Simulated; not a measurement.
# I4Be2ZnAl2Se4, PBE: a self-consistent calculation at fixed positions

Program: an electronic-structure code (development build), plane waves with its own PAW datasets. The cell is a stack of two films. It was generated, and needn't be a real material.

## Input

Lengths are in Å, energies in eV and positions fractional. Keys for the starting density, mixing and convergence are left out.

```yaml
crystal:
  lattice:
    - [7.011044, 0.029858, -0.046259]
    - [2.430937, -5.382649, 0.003419]
    - [-0.069971, -0.039038, 10.659062]
  atoms:
    - { symbol: I, position: [0.260604, 0.984752, 0.152506] }
    - { symbol: I, position: [0.865091, 0.722179, 0.052651] }
    - { symbol: I, position: [0.664876, 0.254476, 0.300671] }
    - { symbol: I, position: [0.034438, 0.637318, 0.426657] }
    - { symbol: Be, position: [0.979831, 0.926318, 0.228366] }
    - { symbol: Be, position: [0.710888, 0.024881, 0.530971] }
    - { symbol: Zn, position: [0.380317, 0.82115, 0.881313] }
    - { symbol: Al, position: [0.776547, 0.072819, 0.796359] }
    - { symbol: Se, position: [0.866986, 0.341276, 0.590336] }
    - { symbol: Se, position: [0.51646, 0.043893, 0.711112] }
    - { symbol: Se, position: [0.089632, 0.693727, 0.81021] }
    - { symbol: Se, position: [0.676555, 0.434314, 0.96143] }
    - { symbol: Al, position: [0.206665, 0.387584, 0.636805] }
kpoints:
  mp_grid: { grid: [3, 4, 2], shift: [0.5, 0.5, 0.0] }
magnetization:
  spin_polarized: false
scf:
  occupations: { method: fermi_dirac }
  lower_state_search: "off"
hamiltonian:
  pseudopotentials: { kind: paw }
  xc: pbe
basis:
  ecutwfc: 420
```

## Result

- Free energy: -56508.7276 eV per cell, -4346.8252 eV per atom (its zero depends on the PAW datasets)
- Energy extrapolated to zero smearing: -56508.6732 eV per cell
- Valence electrons: 154
- k-points at the start of the run: 12
- Spin: not polarised

Electrons near each atom are the smooth valence density's integral over a sphere (radii in Å: I 1.40, Be 1.31, Zn 1.40, Al 1.40, Se 1.40). The spheres may overlap, only waves up to 11 Å⁻¹ are summed, and the values aren't ionic charges.

| Atom | Electrons |
|---|---|
| I 1 | 15.12 |
| I 2 | 15.14 |
| I 3 | 15.09 |
| I 4 | 15.12 |
| Be 5 | 1.83 |
| Be 6 | 1.37 |
| Zn 7 | 11.02 |
| Al 8 | 2.33 |
| Se 9 | 14.95 |
| Se 10 | 15.32 |
| Se 11 | 15.08 |
| Se 12 | 14.95 |
| Al 13 | 2.02 |

Long-wave Fourier components of the smooth valence density, as its integral over the cell times exp(-iG·r), in electrons:

| h k l | d, Å | Re | Im |
|---|---|---|---|
| 0 0 1 | 10.658 | 15.2 | 11.0 |
| 1 0 0 | 6.401 | 11.1 | 17.8 |
| 1 0 -1 | 5.524 | -17.0 | 2.54 |
| 1 0 1 | 5.452 | -10.2 | -10.0 |
| 0 1 0 | 5.393 | -2.84 | 11.7 |
| 1 1 0 | 5.333 | 2.27 | 2.98 |
| 0 0 2 | 5.329 | -1.64 | 3.24 |
| 0 1 1 | 4.826 | -1.93 | 23.5 |
| 0 1 -1 | 4.798 | 14.1 | 27.9 |
| 1 1 -1 | 4.779 | 5.92 | -6.60 |
| 1 1 1 | 4.759 | 5.87 | -24.5 |
| 1 0 -2 | 4.126 | 16.2 | 21.6 |
| 1 0 2 | 4.066 | 23.0 | 15.7 |
| 0 1 2 | 3.804 | -47.8 | -9.11 |

This state isn't known to be the ground state.
